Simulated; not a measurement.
# Be4Te3W, r2SCAN +U: a self-consistent calculation at fixed positions

Program: an electronic-structure code (development build), plane waves with its own PAW datasets. The cell is a crystal's, with a point defect. It was generated, and needn't be a real material.

## Input

Lengths are in Å, energies in eV and positions fractional. Keys for the starting density, mixing and convergence are left out.

```yaml
crystal:
  lattice:
    - [-2.6194, -0.00818, 2.598488]
    - [2.632864, -5.150887, 2.628312]
    - [2.554291, 5.055954, 2.517018]
  atoms:
    - { symbol: Be, position: [0.939399, 0.017436, 0.005196] }
    - { symbol: Be, position: [0.983893, 0.501967, 0.495458] }
    - { symbol: Be, position: [0.504357, 0.006041, 0.525116] }
    - { symbol: Be, position: [0.507994, 0.496514, 0.981973] }
    - { symbol: Te, position: [0.992253, 0.091912, 0.377264] }
    - { symbol: W, position: [0.000268, 0.618277, 0.866761] }
    - { symbol: Te, position: [0.473289, 0.127814, 0.899314] }
    - { symbol: Te, position: [0.512022, 0.614776, 0.349769] }
kpoints:
  mp_grid: { grid: [5, 3, 3], shift: [0.0, 0.0, 0.5] }
magnetization:
  spin_polarized: false
scf:
  occupations: { method: fermi_dirac }
  lower_state_search: "off"
hamiltonian:
  pseudopotentials: { kind: paw }
  xc: r2scan
  hubbard: { projectors: atomic, sites: [{ species: W, l: d, u_eff: 2.3 }] }
basis:
  ecutwfc: 500
```

## Result

- Free energy: -31745.9980 eV per cell, -3968.2497 eV per atom (its zero depends on the PAW datasets)
- Energy extrapolated to zero smearing: -31745.9862 eV per cell
- Valence electrons: 70
- k-points at the start of the run: 23
- Spin: not polarised

Electrons near each atom are the smooth valence density's integral over a sphere (radii in Å: Be 1.31, Te 1.40, W 1.40). The spheres may overlap, only waves up to 11 Å⁻¹ are summed, and the values aren't ionic charges.

| Atom | Electrons |
|---|---|
| Be 1 | 2.85 |
| Be 2 | 2.56 |
| Be 3 | 2.66 |
| Be 4 | 2.96 |
| Te 5 | 14.51 |
| W 6 | 12.48 |
| Te 7 | 14.60 |
| Te 8 | 14.48 |

Eigenvalues of the Hubbard occupation matrices (for one spin):

- W 6 5d: 0.20 0.21 0.83 0.86 0.88

Long-wave Fourier components of the smooth valence density, as its integral over the cell times exp(-iG·r), in electrons:

| h k l | d, Å | Re | Im |
|---|---|---|---|
| 0 1 0 | 6.014 | 2.00 | -0.58 |
| 0 0 1 | 5.867 | 1.06 | -3.47 |
| 0 1 -1 | 5.102 | -2.22 | -2.26 |
| 1 0 0 | 3.689 | -1.94 | 0.07 |
| 0 1 1 | 3.652 | 1.78 | -2.49 |
| 1 -1 0 | 3.151 | 4.54 | -1.47 |
| 1 1 0 | 3.139 | 1.78 | -0.73 |
| 1 0 -1 | 3.136 | -5.87 | -2.75 |
| 0 2 -1 | 3.115 | -0.73 | 2.33 |
| 1 0 1 | 3.110 | -2.06 | -0.97 |
| 0 1 -2 | 3.053 | 4.31 | -6.37 |
| 0 2 0 | 3.007 | 8.06 | -35.1 |
| 1 1 -1 | 2.996 | -1.02 | 34.9 |
| 1 -1 1 | 2.983 | 1.54 | -35.0 |

This state isn't known to be the ground state.
